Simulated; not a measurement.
# Zr2Bi4, PBE: a self-consistent calculation at fixed positions

Program: an electronic-structure code (development build), plane waves with its own PAW datasets. The cell is a known structure type with other elements put in, then strained and with its atoms displaced. It was generated, and needn't be a real material.

## Input

Lengths are in Å, energies in eV and positions fractional. Keys for the starting density, mixing and convergence are left out.

```yaml
crystal:
  lattice:
    - [0.012388, 4.523723, 4.584876]
    - [4.54722, -0.02767, 4.624934]
    - [4.541681, 4.558242, -0.022131]
  atoms:
    - { symbol: Zr, position: [0.938391, 0.017713, 0.044] }
    - { symbol: Zr, position: [0.246695, 0.266879, 0.245496] }
    - { symbol: Bi, position: [0.609432, 0.6105, 0.639747] }
    - { symbol: Bi, position: [0.102541, 0.619761, 0.620138] }
    - { symbol: Bi, position: [0.578879, 0.688776, 0.088548] }
    - { symbol: Bi, position: [0.670965, 0.094203, 0.613641] }
kpoints:
  mp_grid: { grid: [4, 4, 4], shift: [0.0, 0.0, 0.0] }
magnetization:
  spin_polarized: false
scf:
  occupations: { method: fermi_dirac }
  lower_state_search: "off"
hamiltonian:
  pseudopotentials: { kind: paw }
  xc: pbe
basis:
  ecutwfc: 420
```

## Result

- Free energy: -57950.5321 eV per cell, -9658.4220 eV per atom (its zero depends on the PAW datasets)
- Energy extrapolated to zero smearing: -57950.4287 eV per cell
- Valence electrons: 84
- k-points at the start of the run: 36
- Spin: not polarised

Electrons near each atom are the smooth valence density's integral over a sphere (radii in Å: Zr 1.40, Bi 1.40). The spheres may overlap, only waves up to 11 Å⁻¹ are summed, and the values aren't ionic charges.

| Atom | Electrons |
|---|---|
| Zr 1 | 9.69 |
| Zr 2 | 9.67 |
| Bi 3 | 12.82 |
| Bi 4 | 12.85 |
| Bi 5 | 12.84 |
| Bi 6 | 12.88 |

Long-wave Fourier components of the smooth valence density, as its integral over the cell times exp(-iG·r), in electrons:

| h k l | d, Å | Re | Im |
|---|---|---|---|
| 0 1 0 | 5.304 | -4.24 | 9.92 |
| 0 0 1 | 5.296 | -6.02 | 7.04 |
| 1 1 1 | 5.262 | -5.18 | -9.11 |
| 1 0 0 | 5.243 | -7.09 | 10.8 |
| 1 1 0 | 4.616 | -0.29 | 3.12 |
| 1 0 1 | 4.554 | -9.68 | -0.83 |
| 0 1 1 | 4.538 | -0.92 | -3.09 |
| 0 1 -1 | 3.264 | 14.2 | 5.82 |
| 1 2 1 | 3.242 | 12.2 | -5.16 |
| 1 0 -1 | 3.230 | 10.5 | 1.01 |
| 2 1 1 | 3.220 | 11.5 | -1.63 |
| 1 1 2 | 3.217 | 12.6 | -2.48 |
| 1 -1 0 | 3.212 | 10.6 | 12.2 |
| 1 2 0 | 2.789 | 17.4 | 13.9 |

This state isn't known to be the ground state.
